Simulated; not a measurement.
# Pd4Te4Cu4S4, r2SCAN: a self-consistent calculation at fixed positions

Program: an electronic-structure code (development build), plane waves with its own PAW datasets. The cell is a known structure type with other elements put in, then strained and with its atoms displaced. It was generated, and needn't be a real material.

## Input

Lengths are in Å, energies in eV and positions fractional. Keys for the starting density, mixing and convergence are left out.

```yaml
crystal:
  lattice:
    - [5.855494, -0.321422, -0.167875]
    - [-0.38445, 7.429838, -0.277048]
    - [-0.784119, -0.232731, 7.012298]
  atoms:
    - { symbol: Pd, position: [0.36676, 0.033321, 0.212811] }
    - { symbol: Pd, position: [0.631919, 0.519292, 0.268705] }
    - { symbol: Pd, position: [0.658551, 0.969815, 0.776162] }
    - { symbol: Pd, position: [0.33964, 0.462696, 0.717412] }
    - { symbol: Te, position: [0.118211, 0.389663, 0.274123] }
    - { symbol: Te, position: [0.881804, 0.88293, 0.217875] }
    - { symbol: Te, position: [0.883152, 0.604426, 0.727694] }
    - { symbol: Te, position: [0.121704, 0.101915, 0.777814] }
    - { symbol: Cu, position: [0.071202, 0.667492, 0.039838] }
    - { symbol: Cu, position: [0.939951, 0.172147, 0.466638] }
    - { symbol: Cu, position: [0.938896, 0.328207, 0.937688] }
    - { symbol: Cu, position: [0.059354, 0.832335, 0.532385] }
    - { symbol: S, position: [0.583433, 0.27635, 0.004937] }
    - { symbol: S, position: [0.401743, 0.772173, 0.496713] }
    - { symbol: S, position: [0.422729, 0.738938, 0.995149] }
    - { symbol: S, position: [0.597534, 0.250824, 0.503721] }
kpoints:
  mp_grid: { grid: [3, 3, 3], shift: [0.5, 0.5, 0.5] }
magnetization:
  spin_polarized: false
scf:
  occupations: { method: fermi_dirac }
  lower_state_search: "off"
hamiltonian:
  pseudopotentials: { kind: paw }
  xc: r2scan
basis:
  ecutwfc: 500
```

## Result

- Free energy: -86067.6280 eV per cell, -5379.2268 eV per atom (its zero depends on the PAW datasets)
- Energy extrapolated to zero smearing: -86067.4415 eV per cell
- Valence electrons: 236
- k-points at the start of the run: 14
- Spin: not polarised

Electrons near each atom are the smooth valence density's integral over a sphere (radii in Å: Pd 1.40, Te 1.40, Cu 1.40, S 1.32). The spheres may overlap, only waves up to 11 Å⁻¹ are summed, and the values aren't ionic charges.

| Atom | Electrons |
|---|---|
| Pd 1 | 17.02 |
| Pd 2 | 17.05 |
| Pd 3 | 17.07 |
| Pd 4 | 17.03 |
| Te 5 | 14.13 |
| Te 6 | 14.19 |
| Te 7 | 14.19 |
| Te 8 | 14.24 |
| Cu 9 | 19.06 |
| Cu 10 | 18.90 |
| Cu 11 | 18.95 |
| Cu 12 | 19.00 |
| S 13 | 5.28 |
| S 14 | 5.25 |
| S 15 | 5.28 |
| S 16 | 5.23 |

Long-wave Fourier components of the smooth valence density, as its integral over the cell times exp(-iG·r), in electrons:

| h k l | d, Å | Re | Im |
|---|---|---|---|
| 0 1 0 | 7.380 | -0.91 | -2.00 |
| 0 0 1 | 6.971 | 1.25 | 2.41 |
| 1 0 0 | 5.772 | 49.6 | -1.30 |
| 0 1 -1 | 5.282 | -18.9 | 1.21 |
| 0 1 1 | 4.877 | -13.4 | 1.81 |
| 1 -1 0 | 4.825 | -1.14 | 1.08 |
| 1 0 -1 | 4.802 | -0.75 | -6.06 |
| 1 1 0 | 4.312 | 1.86 | 2.78 |
| 1 0 1 | 4.159 | -3.35 | 5.64 |
| 1 -1 -1 | 4.102 | -8.56 | -0.09 |
| 1 1 -1 | 3.951 | -16.4 | 1.56 |
| 1 -1 1 | 3.844 | -45.6 | -2.06 |
| 0 2 0 | 3.690 | 11.4 | 4.58 |
| 0 0 2 | 3.485 | -22.0 | -0.44 |

This state isn't known to be the ground state.
